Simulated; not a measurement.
# Pd3S8P2Se, a composed functional: a self-consistent calculation at fixed positions

Program: an electronic-structure code (development build), plane waves with its own PAW datasets. The cell is a crystal's, with a point defect. It was generated, and needn't be a real material.

## Input

Lengths are in Å, energies in eV and positions fractional. Keys for the starting density, mixing and convergence are left out.

```yaml
crystal:
  lattice:
    - [6.931021, 0.065077, -0.156222]
    - [-3.409153, 5.875657, 0.040766]
    - [-0.165432, -0.045664, 7.444744]
  atoms:
    - { symbol: Pd, position: [0.491836, 0.993594, 0.022482] }
    - { symbol: Pd, position: [0.994366, 0.487568, 0.036701] }
    - { symbol: Pd, position: [0.489659, 0.540337, 0.988357] }
    - { symbol: S, position: [0.165307, 0.790141, 0.152319] }
    - { symbol: S, position: [0.178779, 0.358093, 0.159748] }
    - { symbol: S, position: [0.693401, 0.809405, 0.211821] }
    - { symbol: S, position: [0.772749, 0.139494, 0.820034] }
    - { symbol: S, position: [0.284184, 0.161285, 0.828548] }
    - { symbol: S, position: [0.828541, 0.649265, 0.828785] }
    - { symbol: P, position: [0.328543, 0.602938, 0.285661] }
    - { symbol: P, position: [0.665467, 0.35866, 0.724108] }
    - { symbol: S, position: [0.345959, 0.64971, 0.589527] }
    - { symbol: S, position: [0.675201, 0.317334, 0.390476] }
    - { symbol: Se, position: [0.844752, 0.08707, 0.466169] }
kpoints:
  mp_grid: { grid: [3, 3, 3], shift: [0.5, 0.5, 0.0] }
magnetization:
  spin_polarized: false
scf:
  occupations: { method: cold, width: 0.0402 }
  lower_state_search: "off"
hamiltonian:
  pseudopotentials: { kind: paw }
  xc: { exchange: { pbe: 0.22, rpw86: 0.78 }, correlation: vwn5 }
total_charge: 1
basis:
  ecutwfc: 420
```

## Result

- Free energy: -35718.9733 eV per cell, -2551.3552 eV per atom (its zero depends on the PAW datasets)
- Energy extrapolated to zero smearing: -35718.9734 eV per cell
- Valence electrons: 127
- k-points at the start of the run: 14
- Spin: not polarised

Electrons near each atom are the smooth valence density's integral over a sphere (radii in Å: Pd 1.40, S 1.32, P 1.39, Se 1.40). The spheres may overlap, only waves up to 11 Å⁻¹ are summed, and the values aren't ionic charges.

| Atom | Electrons |
|---|---|
| Pd 1 | 17.34 |
| Pd 2 | 18.00 |
| Pd 3 | 17.42 |
| S 4 | 5.90 |
| S 5 | 6.31 |
| S 6 | 5.36 |
| S 7 | 5.51 |
| S 8 | 5.10 |
| S 9 | 5.68 |
| P 10 | 5.58 |
| P 11 | 5.11 |
| S 12 | 5.09 |
| S 13 | 5.05 |
| Se 14 | 14.72 |

Long-wave Fourier components of the smooth valence density, as its integral over the cell times exp(-iG·r), in electrons:

| h k l | d, Å | Re | Im |
|---|---|---|---|
| 0 0 1 | 7.439 | 38.6 | -8.27 |
| 1 0 0 | 6.023 | -11.8 | 10.9 |
| 1 -1 0 | 5.927 | -18.0 | 20.7 |
| 0 1 0 | 5.907 | -10.6 | -3.51 |
| 1 0 -1 | 4.787 | -11.2 | -8.77 |
| 1 -1 -1 | 4.710 | -21.9 | -16.1 |
| 0 1 -1 | 4.653 | -25.7 | 9.74 |
| 0 1 1 | 4.599 | -14.7 | 10.1 |
| 1 0 1 | 4.582 | -19.8 | -17.6 |
| 1 -1 1 | 4.564 | -0.41 | -3.55 |
| 0 0 2 | 3.719 | 35.2 | -1.84 |
| 2 -1 0 | 3.462 | -15.8 | -0.09 |
| 1 1 0 | 3.451 | 1.26 | 2.45 |
| 1 -2 0 | 3.396 | -13.0 | 0.36 |

This state isn't known to be the ground state.
